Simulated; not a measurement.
# Mg2Pb2Li4, revPBE: a self-consistent calculation at fixed positions

Program: an electronic-structure code (development build), plane waves with its own PAW datasets. The cell is strained, with displaced atoms. It was generated, and needn't be a real material.

## Input

Lengths are in Å, energies in eV and positions fractional. Keys for the starting density, mixing and convergence are left out.

```yaml
crystal:
  lattice:
    - [-3.378948, 6.583328, 3.305005]
    - [3.331654, -0.041078, 3.339868]
    - [3.354012, 3.310915, -0.063436]
  atoms:
    - { symbol: Mg, position: [0.026236, 0.022712, 0.027526] }
    - { symbol: Mg, position: [0.478406, 0.415086, 0.033415] }
    - { symbol: Pb, position: [0.221122, 0.695833, 0.54051] }
    - { symbol: Pb, position: [0.780921, 0.221367, 0.533015] }
    - { symbol: Li, position: [0.128545, 0.292202, 0.368853] }
    - { symbol: Li, position: [0.630864, 0.867683, 0.292966] }
    - { symbol: Li, position: [0.382247, 0.111769, 0.738112] }
    - { symbol: Li, position: [0.903795, 0.693034, 0.742561] }
kpoints:
  mp_grid: { grid: [3, 5, 5], shift: [0.5, 0.0, 0.0] }
magnetization:
  spin_polarized: false
scf:
  occupations: { method: fermi_dirac, width: 0.0601 }
  lower_state_search: "off"
hamiltonian:
  pseudopotentials: { kind: paw }
  xc: revpbe
basis:
  ecutwfc: 420
```

## Result

- Free energy: -28507.9160 eV per cell, -3563.4895 eV per atom (its zero depends on the PAW datasets)
- Energy extrapolated to zero smearing: -28507.8995 eV per cell
- Valence electrons: 60
- k-points at the start of the run: 38
- Spin: not polarised

Electrons near each atom are the smooth valence density's integral over a sphere (radii in Å: Mg 1.40, Pb 1.40, Li 1.40). The spheres may overlap, only waves up to 11 Å⁻¹ are summed, and the values aren't ionic charges.

| Atom | Electrons |
|---|---|
| Mg 1 | 8.93 |
| Mg 2 | 8.82 |
| Pb 3 | 12.23 |
| Pb 4 | 12.15 |
| Li 5 | 3.03 |
| Li 6 | 2.68 |
| Li 7 | 2.76 |
| Li 8 | 2.99 |

Long-wave Fourier components of the smooth valence density, as the integral over the cell of the density times exp(-iG·r), in electrons:

| h k l | d, Å | Re | Im |
|---|---|---|---|
| 1 0 0 | 7.692 | 4.93 | -3.06 |
| 0 1 0 | 4.060 | 1.35 | -5.45 |
| 1 0 1 | 4.034 | -3.50 | -0.06 |
| 0 1 1 | 4.017 | 0.40 | -4.03 |
| 0 0 1 | 3.908 | -5.40 | 2.01 |
| 1 -1 0 | 3.874 | -1.48 | 1.49 |
| 2 0 0 | 3.846 | -1.83 | -0.35 |
| 1 1 1 | 3.811 | -4.03 | -0.35 |
| 1 1 0 | 3.362 | 21.2 | 6.52 |
| 1 -1 -1 | 3.354 | 23.4 | -1.63 |
| 2 0 1 | 3.311 | 21.8 | -4.13 |
| 1 0 -1 | 3.111 | -3.82 | -2.93 |
| 2 -1 0 | 3.066 | -3.43 | 1.29 |
| 2 1 1 | 3.021 | -7.87 | -8.93 |

This state isn't known to be the ground state.
